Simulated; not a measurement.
# I6P2H2, r2SCAN: a self-consistent calculation at fixed positions

Program: an electronic-structure code (development build), plane waves with its own PAW datasets. The cell is a known structure type with other elements put in, at an estimated volume. It was generated, and needn't be a real material.

## Input

Lengths are in Å, energies in eV and positions fractional. Keys for the starting density, mixing and convergence are left out.

```yaml
crystal:
  lattice:
    - [3.475047, 6.018954, 0.0]
    - [-3.475047, 6.018954, 0.0]
    - [0.0, 0.0, 7.662402]
  atoms:
    - { symbol: I, position: [0.356, 0.688, 0.0] }
    - { symbol: I, position: [0.312, 0.044, 0.5] }
    - { symbol: I, position: [0.956, 0.356, 0.0] }
    - { symbol: I, position: [0.644, 0.312, 0.5] }
    - { symbol: I, position: [0.688, 0.956, 0.0] }
    - { symbol: I, position: [0.044, 0.644, 0.5] }
    - { symbol: P, position: [0.66667, 0.66666, 0.096] }
    - { symbol: P, position: [0.33334, 0.33333, 0.596] }
    - { symbol: H, position: [0.66667, 0.66666, 0.239] }
    - { symbol: H, position: [0.33334, 0.33333, 0.739] }
kpoints:
  mp_grid: { grid: [3, 3, 3], shift: [0.0, 0.0, 0.0] }
magnetization:
  spin_polarized: false
scf:
  occupations: { method: fermi_dirac }
  lower_state_search: "off"
hamiltonian:
  pseudopotentials: { kind: paw }
  xc: r2scan
basis:
  ecutwfc: 500
```

## Result

- Free energy: -46709.4643 eV per cell, -4670.9464 eV per atom (its zero depends on the PAW datasets)
- Energy extrapolated to zero smearing: -46709.3512 eV per cell
- Valence electrons: 114
- k-points at the start of the run: 6
- Spin: not polarised

Electrons near each atom are the smooth valence density's integral over a sphere (radii in Å: I 1.40, P 1.39, H 0.66). The spheres may overlap, only waves up to 11 Å⁻¹ are summed, and the values aren't ionic charges.

| Atom | Electrons |
|---|---|
| I 1 | 15.27 |
| I 2 | 15.27 |
| I 3 | 15.27 |
| I 4 | 15.27 |
| I 5 | 15.27 |
| I 6 | 15.27 |
| P 7 | 5.93 |
| P 8 | 5.93 |
| H 9 | 1.06 |
| H 10 | 1.06 |

Long-wave Fourier components of the smooth valence density, as its integral over the cell times exp(-iG·r), in electrons:

| h k l | d, Å | Re | Im |
|---|---|---|---|
| 0 1 0 | 6.019 | -5.68 | 0.00 |
| 1 0 0 | 6.019 | -5.68 | 0.00 |
| 1 1 0 | 6.019 | -5.68 | 0.00 |
| 0 1 1 | 4.733 | 4.42 | 15.7 |
| 0 1 -1 | 4.733 | -4.42 | 15.7 |
| 1 0 1 | 4.733 | 4.42 | 15.7 |
| 1 0 -1 | 4.733 | -4.42 | 15.7 |
| 1 1 1 | 4.733 | -4.42 | -15.7 |
| 1 1 -1 | 4.733 | 4.42 | -15.7 |
| 0 0 2 | 3.831 | 72.7 | -5.19 |
| 1 2 0 | 3.475 | -26.1 | 0.00 |
| 1 -1 0 | 3.475 | -26.1 | 0.00 |
| 2 1 0 | 3.475 | -26.1 | 0.00 |
| 0 1 2 | 3.232 | -0.84 | 1.85 |

This state isn't known to be the ground state.
